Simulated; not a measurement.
# Cd2Pd2, PBE: a self-consistent calculation at fixed positions

Program: an electronic-structure code (development build), plane waves with its own PAW datasets. The cell is disordered. It was generated, and needn't be a real material.

## Input

Lengths are in Å, energies in eV and positions fractional. Keys for the starting density, mixing and convergence are left out.

```yaml
crystal:
  lattice:
    - [3.018717, 0.674327, 0.055726]
    - [0.40829, 4.464225, 0.139533]
    - [-0.203274, 0.002316, 5.004578]
  atoms:
    - { symbol: Cd, position: [0.214226, 0.023709, 0.30084] }
    - { symbol: Cd, position: [0.69414, 0.430673, 0.613116] }
    - { symbol: Pd, position: [0.104965, 0.572054, 0.023774] }
    - { symbol: Pd, position: [0.414909, 0.98371, 0.804775] }
kpoints:
  mp_grid: { grid: [6, 4, 4], shift: [0.0, 0.5, 0.5] }
magnetization:
  spin_polarized: false
scf:
  occupations: { method: fermi_dirac }
  lower_state_search: "off"
hamiltonian:
  pseudopotentials: { kind: paw }
  xc: pbe
basis:
  ecutwfc: 420
```

## Result

- Free energy: -30454.2124 eV per cell, -7613.5531 eV per atom (its zero depends on the PAW datasets)
- Energy extrapolated to zero smearing: -30454.1869 eV per cell
- Valence electrons: 76
- k-points at the start of the run: 48
- Spin: not polarised

Electrons near each atom are the smooth valence density's integral over a sphere (radii in Å: Cd 1.40, Pd 1.40). The spheres may overlap, only waves up to 11 Å⁻¹ are summed, and the values aren't ionic charges.

| Atom | Electrons |
|---|---|
| Cd 1 | 19.03 |
| Cd 2 | 19.07 |
| Pd 3 | 17.48 |
| Pd 4 | 17.64 |

Long-wave Fourier components of the smooth valence density, as its integral over the cell times exp(-iG·r), in electrons:

| h k l | d, Å | Re | Im |
|---|---|---|---|
| 0 0 1 | 5.004 | 1.99 | 7.05 |
| 0 1 0 | 4.267 | 2.71 | -1.45 |
| 0 1 1 | 3.306 | -0.05 | 2.65 |
| 0 1 -1 | 3.190 | -3.03 | 19.1 |
| 1 0 0 | 2.943 | -2.38 | -13.4 |
| 1 1 0 | 2.869 | -3.78 | -18.8 |
| 1 0 -1 | 2.573 | 21.7 | 1.89 |
| 1 0 1 | 2.503 | -7.06 | -26.6 |
| 0 0 2 | 2.502 | -5.82 | -1.26 |
| 1 1 -1 | 2.496 | -14.6 | 18.9 |
| 1 1 1 | 2.482 | -12.3 | 14.3 |
| 0 1 2 | 2.193 | -26.0 | 26.2 |
| 1 -1 0 | 2.135 | -12.6 | -21.0 |
| 0 2 0 | 2.133 | 28.9 | -0.07 |

This state isn't known to be the ground state.
